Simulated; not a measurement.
# Te2Rh2, PBE: a self-consistent calculation at fixed positions

Program: an electronic-structure code (development build), plane waves with its own PAW datasets. The cell is strained, with displaced atoms. It was generated, and needn't be a real material.

## Input

Lengths are in Å, energies in eV and positions fractional. Keys for the starting density, mixing and convergence are left out.

```yaml
crystal:
  lattice:
    - [2.021728, 3.350549, 0.025097]
    - [-1.988462, 3.331343, 0.014703]
    - [0.014744, 0.032596, 5.747702]
  atoms:
    - { symbol: Te, position: [0.326263, 0.333088, 0.24875] }
    - { symbol: Te, position: [0.674136, 0.647491, 0.738994] }
    - { symbol: Rh, position: [0.986828, 0.007385, 0.002151], spin: 1, spin_axis: [0.48789, 0.08175, 0.86907] }
    - { symbol: Rh, position: [0.003476, 0.000538, 0.501156], spin: 1, spin_axis: [-0.73402, 0.51387, 0.44402] }
kpoints:
  mp_grid: { grid: [5, 5, 3], shift: [0.0, 0.0, 0.0] }
magnetization:
  noncollinear: true
  spin_orbit: false
scf:
  occupations: { method: fermi_dirac }
hamiltonian:
  pseudopotentials: { kind: paw }
  xc: pbe
basis:
  ecutwfc: 420
```

## Result

- Free energy: -26766.7024 eV per cell, -6691.6756 eV per atom (its zero depends on the PAW datasets)
- Energy extrapolated to zero smearing: -26766.6547 eV per cell
- Valence electrons: 66
- k-points at the start of the run: 38
- Spin: spinor wavefunctions, with every site's spin moment under 0.01 μB

Electrons near each atom are the smooth valence density's integral over a sphere (radii in Å: Te 1.40, Rh 1.40). The spheres may overlap, only waves up to 11 Å⁻¹ are summed, and the values aren't ionic charges.

| Atom | Electrons |
|---|---|
| Te 1 | 14.25 |
| Te 2 | 14.25 |
| Rh 3 | 16.42 |
| Rh 4 | 16.49 |

Long-wave Fourier components of the smooth valence density, as its integral over the cell times exp(-iG·r), in electrons:

| h k l | d, Å | Re | Im |
|---|---|---|---|
| 0 0 1 | 5.747 | -0.82 | -0.12 |
| 1 0 0 | 3.453 | 14.2 | 0.74 |
| 0 1 0 | 3.424 | 12.3 | -1.30 |
| 1 1 0 | 3.341 | 13.4 | -0.48 |
| 1 0 1 | 2.974 | -16.2 | 0.45 |
| 1 0 -1 | 2.946 | 16.5 | 0.53 |
| 0 1 1 | 2.943 | -15.0 | -2.01 |
| 0 1 -1 | 2.939 | 15.6 | -0.04 |
| 1 1 1 | 2.903 | 16.0 | 2.16 |
| 1 1 -1 | 2.874 | -15.4 | 0.38 |
| 0 0 2 | 2.874 | 2.90 | -1.83 |
| 1 0 2 | 2.220 | 22.5 | 0.68 |
| 0 1 2 | 2.203 | 23.4 | 0.39 |
| 0 1 -2 | 2.199 | 22.1 | -0.18 |

This state isn't known to be the ground state.
